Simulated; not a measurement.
# HgTi3P2, PBE: a self-consistent calculation at fixed positions

Program: an electronic-structure code (development build), plane waves with its own PAW datasets. The cell is a crystal's, with a point defect. It was generated, and needn't be a real material.

## Input

Lengths are in Å, energies in eV and positions fractional. Keys for the starting density, mixing and convergence are left out.

```yaml
crystal:
  lattice:
    - [2.681193, 4.714491, -0.077324]
    - [-2.649599, 4.69625, -0.012573]
    - [-2.76265, 1.477158, 8.354626]
  atoms:
    - { symbol: Hg, position: [0.004916, 0.003247, 0.998117] }
    - { symbol: Ti, position: [0.387039, 0.221977, 0.16862] }
    - { symbol: P, position: [0.100915, 0.833006, 0.264981] }
    - { symbol: P, position: [0.894055, 0.180544, 0.732286] }
    - { symbol: Ti, position: [0.215369, 0.579584, 0.629392] }
    - { symbol: Ti, position: [0.802956, 0.41315, 0.382087] }
kpoints:
  mp_grid: { grid: [4, 4, 2], shift: [0.0, 0.5, 0.5] }
magnetization:
  spin_polarized: false
scf:
  occupations: { method: fermi_dirac }
  lower_state_search: "off"
hamiltonian:
  pseudopotentials: { kind: paw }
  xc: pbe
basis:
  ecutwfc: 420
```

## Result

- Free energy: -22816.3450 eV per cell, -3802.7242 eV per atom (its zero depends on the PAW datasets)
- Energy extrapolated to zero smearing: -22816.0968 eV per cell
- Valence electrons: 66
- k-points at the start of the run: 16
- Spin: not polarised

Electrons near each atom are the smooth valence density's integral over a sphere (radii in Å: Hg 1.40, Ti 1.40, P 1.39). The spheres may overlap, only waves up to 11 Å⁻¹ are summed, and the values aren't ionic charges.

| Atom | Electrons |
|---|---|
| Hg 1 | 18.90 |
| Ti 2 | 10.33 |
| P 3 | 4.45 |
| P 4 | 4.46 |
| Ti 5 | 10.26 |
| Ti 6 | 10.31 |

Long-wave Fourier components of the smooth valence density, as its integral over the cell times exp(-iG·r), in electrons:

| h k l | d, Å | Re | Im |
|---|---|---|---|
| 0 0 1 | 8.334 | 7.39 | -8.83 |
| 1 1 0 | 4.640 | 19.4 | 4.63 |
| 0 1 1 | 4.557 | 19.2 | -6.15 |
| 1 0 0 | 4.547 | 19.1 | -6.60 |
| 1 0 -1 | 4.403 | 5.11 | -9.23 |
| 1 1 1 | 4.375 | 3.95 | 9.38 |
| 0 1 0 | 4.321 | 4.53 | -9.66 |
| 0 0 2 | 4.167 | 5.21 | -7.20 |
| 1 1 -1 | 3.794 | 12.5 | -3.99 |
| 0 1 2 | 3.739 | 11.5 | 2.83 |
| 1 0 1 | 3.677 | 11.0 | 1.77 |
| 1 0 -2 | 3.459 | 32.6 | -2.94 |
| 1 1 2 | 3.394 | 31.9 | 0.60 |
| 0 1 -1 | 3.376 | 32.0 | -1.86 |

This state isn't known to be the ground state.
